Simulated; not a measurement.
# P4K4Pd, a composed functional: a self-consistent calculation at fixed positions

Program: an electronic-structure code (development build), plane waves with its own PAW datasets. The cell is a crystal's, with a point defect. It was generated, and needn't be a real material.

## Input

Lengths are in Å, energies in eV and positions fractional. Keys for the starting density, mixing and convergence are left out.

```yaml
crystal:
  lattice:
    - [6.494213, -0.085403, 0.078582]
    - [3.340493, -6.974596, 0.001033]
    - [-0.072956, -0.032483, -6.098035]
  atoms:
    - { symbol: P, position: [0.285629, 0.76886, 0.74913] }
    - { symbol: P, position: [0.707276, 0.23097, 0.246918] }
    - { symbol: P, position: [0.061343, 0.221294, 0.242023] }
    - { symbol: P, position: [0.943869, 0.782908, 0.742402] }
    - { symbol: K, position: [0.419823, 0.168163, 0.764108] }
    - { symbol: K, position: [0.592273, 0.849934, 0.255912] }
    - { symbol: Pd, position: [0.000804, 0.005502, 0.494083] }
    - { symbol: K, position: [0.700082, 0.576569, 0.753616] }
    - { symbol: K, position: [0.29522, 0.40293, 0.235044] }
kpoints:
  mp_grid: { grid: [3, 3, 3], shift: [0.5, 0.5, 0.5] }
magnetization:
  spin_polarized: false
scf:
  occupations: { method: cold, width: 0.0662 }
  lower_state_search: "off"
hamiltonian:
  pseudopotentials: { kind: paw }
  xc: { exchange: r2scan, correlation: pbesol }
basis:
  ecutwfc: 500
```

## Result

- Free energy: -16223.6986 eV per cell, -1802.6332 eV per atom (its zero depends on the PAW datasets)
- Energy extrapolated to zero smearing: -16223.6984 eV per cell
- Valence electrons: 74
- k-points at the start of the run: 14
- Spin: not polarised

Electrons near each atom are the smooth valence density's integral over a sphere (radii in Å: P 1.39, K 1.40, Pd 1.40). The spheres may overlap, only waves up to 11 Å⁻¹ are summed, and the values aren't ionic charges.

| Atom | Electrons |
|---|---|
| P 1 | 4.60 |
| P 2 | 4.58 |
| P 3 | 4.54 |
| P 4 | 4.55 |
| K 5 | 7.82 |
| K 6 | 7.82 |
| Pd 7 | 17.38 |
| K 8 | 8.03 |
| K 9 | 8.12 |

Long-wave Fourier components of the smooth valence density, as its integral over the cell times exp(-iG·r), in electrons:

| h k l | d, Å | Re | Im |
|---|---|---|---|
| 0 1 0 | 6.930 | 14.3 | -1.97 |
| 0 0 1 | 6.096 | -14.7 | -0.65 |
| 1 1 0 | 5.940 | 5.29 | 0.53 |
| 1 0 0 | 5.819 | 4.48 | 0.18 |
| 0 1 1 | 4.603 | -24.2 | -2.49 |
| 0 1 -1 | 4.552 | -6.26 | 0.68 |
| 1 1 -1 | 4.292 | -17.8 | -0.12 |
| 1 0 -1 | 4.266 | -12.9 | -0.05 |
| 1 1 1 | 4.218 | -11.7 | 2.32 |
| 1 0 1 | 4.154 | -16.8 | -1.57 |
| 1 2 0 | 3.812 | 17.8 | 0.75 |
| 1 -1 0 | 3.717 | 19.5 | -0.18 |
| 0 2 0 | 3.465 | 4.60 | 0.42 |
| 2 1 0 | 3.245 | 28.3 | -0.98 |

This state isn't known to be the ground state.
